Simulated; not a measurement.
# TmRu2Ge2, PBE: a self-consistent calculation at fixed positions

Program: an electronic-structure code (development build), plane waves with its own PAW datasets. The cell matches entry 1538033 of the Crystallography Open Database, at 1.006 times its volume per atom.

## Input

Lengths are in Å, energies in eV and positions fractional. Keys for the starting density, mixing and convergence are left out.

```yaml
crystal:
  lattice:
    - [-2.10485835, 2.10485835, 4.90749579]
    - [2.10485835, -2.10485835, 4.90749579]
    - [2.10485835, 2.10485835, -4.90749579]
  atoms:
    - { symbol: Tm, position: [0.0, 0.0, 0.0], spin: 2.0 }
    - { symbol: Ru, position: [0.75, 0.25, 0.5], spin: 2.0 }
    - { symbol: Ru, position: [0.25, 0.75, 0.5], spin: 2.0 }
    - { symbol: Ge, position: [0.375, 0.375, 0.0] }
    - { symbol: Ge, position: [0.625, 0.625, 0.0] }
kpoints:
  mp_grid: { grid: [5, 5, 6], shift: [0.5, 0.5, 0.5] }
magnetization:
  spin_polarized: true
scf:
  occupations: { method: cold, width: 0.0224 }
hamiltonian:
  pseudopotentials: { kind: paw }
  xc: pbe
basis:
  ecutwfc: 420
```

## Result

- Free energy: -33261.5711 eV per cell, -6652.3142 eV per atom (its zero depends on the PAW datasets)
- Energy extrapolated to zero smearing: -33261.5710 eV per cell
- Valence electrons: 83
- k-points at the start of the run: 75 (the crystal's symmetry wasn't imposed)
- Spin: collinear
- Total spin moment of the cell: about 1.4 μB

Electrons near each atom are the smooth valence density's integral over a sphere (radii in Å: Tm 1.40, Ru 1.40, Ge 1.40). The spheres may overlap, only waves up to 11 Å⁻¹ are summed, and the values aren't ionic charges. The spin moments are the program's own, from other spheres that don't overlap.

| Atom | Electrons | Spin moment, μB |
|---|---|---|
| Tm 1 | 20.79 | 1.42 |
| Ru 2 | 15.42 | 0.01 |
| Ru 3 | 15.42 | 0.01 |
| Ge 4 | 13.54 | 0.00 |
| Ge 5 | 13.54 | 0.00 |

Long-wave Fourier components of the smooth valence density, as its integral over the cell times exp(-iG·r), in electrons:

| h k l | d, Å | Re | Im |
|---|---|---|---|
| 1 1 -1 | 4.907 | -6.94 | 0.00 |
| 0 1 0 | 3.869 | 2.32 | 0.00 |
| 0 1 -1 | 3.869 | 2.32 | 0.00 |
| 1 0 0 | 3.869 | 2.32 | 0.00 |
| 1 0 -1 | 3.869 | 2.32 | 0.00 |
| 0 0 1 | 2.977 | 15.7 | 0.00 |
| 1 -1 0 | 2.977 | 15.7 | 0.00 |
| 1 2 -2 | 2.583 | 26.8 | 0.00 |
| 1 2 -1 | 2.583 | 26.8 | 0.00 |
| 2 1 -2 | 2.583 | 26.8 | 0.00 |
| 2 1 -1 | 2.583 | 26.8 | 0.00 |
| 0 2 -1 | 2.545 | 30.4 | 0.00 |
| 1 1 0 | 2.545 | 30.4 | 0.00 |
| 1 1 -2 | 2.545 | 30.4 | 0.00 |

This state isn't known to be the ground state. An open f shell has many self-consistent states, and a run often ends in a higher one.
